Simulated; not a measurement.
# Yb2Zn2Si2, a composed functional: a self-consistent calculation at fixed positions

Program: an electronic-structure code (development build), plane waves with its own PAW datasets. The cell is a known structure type with other elements put in, then strained and with its atoms displaced. It was generated, and needn't be a real material.

## Input

Lengths are in Å, energies in eV and positions fractional. Keys for the starting density, mixing and convergence are left out.

```yaml
crystal:
  lattice:
    - [2.156957, 3.755399, -0.008059]
    - [-2.076687, 3.709055, 0.010163]
    - [-0.029303, 0.001953, 6.799701]
  atoms:
    - { symbol: Yb, position: [0.02345, 0.012075, 0.266045] }
    - { symbol: Yb, position: [0.9511, 0.079776, 0.712558] }
    - { symbol: Zn, position: [0.357994, 0.26073, 0.020201] }
    - { symbol: Zn, position: [0.590375, 0.730423, 0.533586] }
    - { symbol: Si, position: [0.344926, 0.324954, 0.481681] }
    - { symbol: Si, position: [0.707384, 0.703503, 0.995133] }
kpoints:
  mp_grid: { grid: [3, 3, 2], shift: [0, 0, 0] }
magnetization:
  spin_polarized: false
scf:
  occupations: { method: fermi_dirac }
hamiltonian:
  pseudopotentials: { kind: paw }
  xc:
    exchange: pbe
    correlation: pbe
    exx: { coeff: 0.32, omega: 0.109 }
basis:
  ecutwfc: 420
```

## Result

The hybrid ran on the mesh above. Its free energy and density were then corrected to a 5×5×3 mesh, by adding the change that a PBE run showed between the two meshes.

- Free energy: -35497.9474 eV per cell, -5916.3246 eV per atom (its zero depends on the PAW datasets)
- Valence electrons: 80
- k-points at the start of the run: 10
- Spin: not polarised

Electrons near each atom are the smooth valence density's integral over a sphere (radii in Å: Yb 1.40, Zn 1.40, Si 1.40). The spheres may overlap, only waves up to 11 Å⁻¹ are summed, and the values aren't ionic charges.

| Atom | Electrons |
|---|---|
| Yb 1 | 22.33 |
| Yb 2 | 22.35 |
| Zn 3 | 11.62 |
| Zn 4 | 11.68 |
| Si 5 | 3.64 |
| Si 6 | 3.60 |

Long-wave Fourier components of the smooth valence density, as its integral over the cell times exp(-iG·r), in electrons:

| h k l | d, Å | Re | Im |
|---|---|---|---|
| 0 0 1 | 6.800 | -7.15 | 0.15 |
| 1 1 0 | 3.732 | 22.8 | -9.14 |
| 1 0 0 | 3.717 | 20.5 | 0.88 |
| 0 1 0 | 3.648 | 31.3 | -10.2 |
| 0 0 2 | 3.400 | -13.3 | -10.0 |
| 1 1 1 | 3.272 | -6.87 | 12.7 |
| 1 0 -1 | 3.271 | 6.34 | -8.11 |
| 1 1 -1 | 3.270 | -11.0 | 13.2 |
| 1 0 1 | 3.251 | -13.1 | -11.7 |
| 0 1 1 | 3.225 | -0.95 | -15.1 |
| 0 1 -1 | 3.204 | -8.14 | -10.1 |
| 1 0 -2 | 2.518 | -40.5 | -4.07 |
| 1 1 2 | 2.514 | -38.3 | 3.59 |
| 1 1 -2 | 2.512 | -33.8 | 5.68 |

This state isn't known to be the ground state.
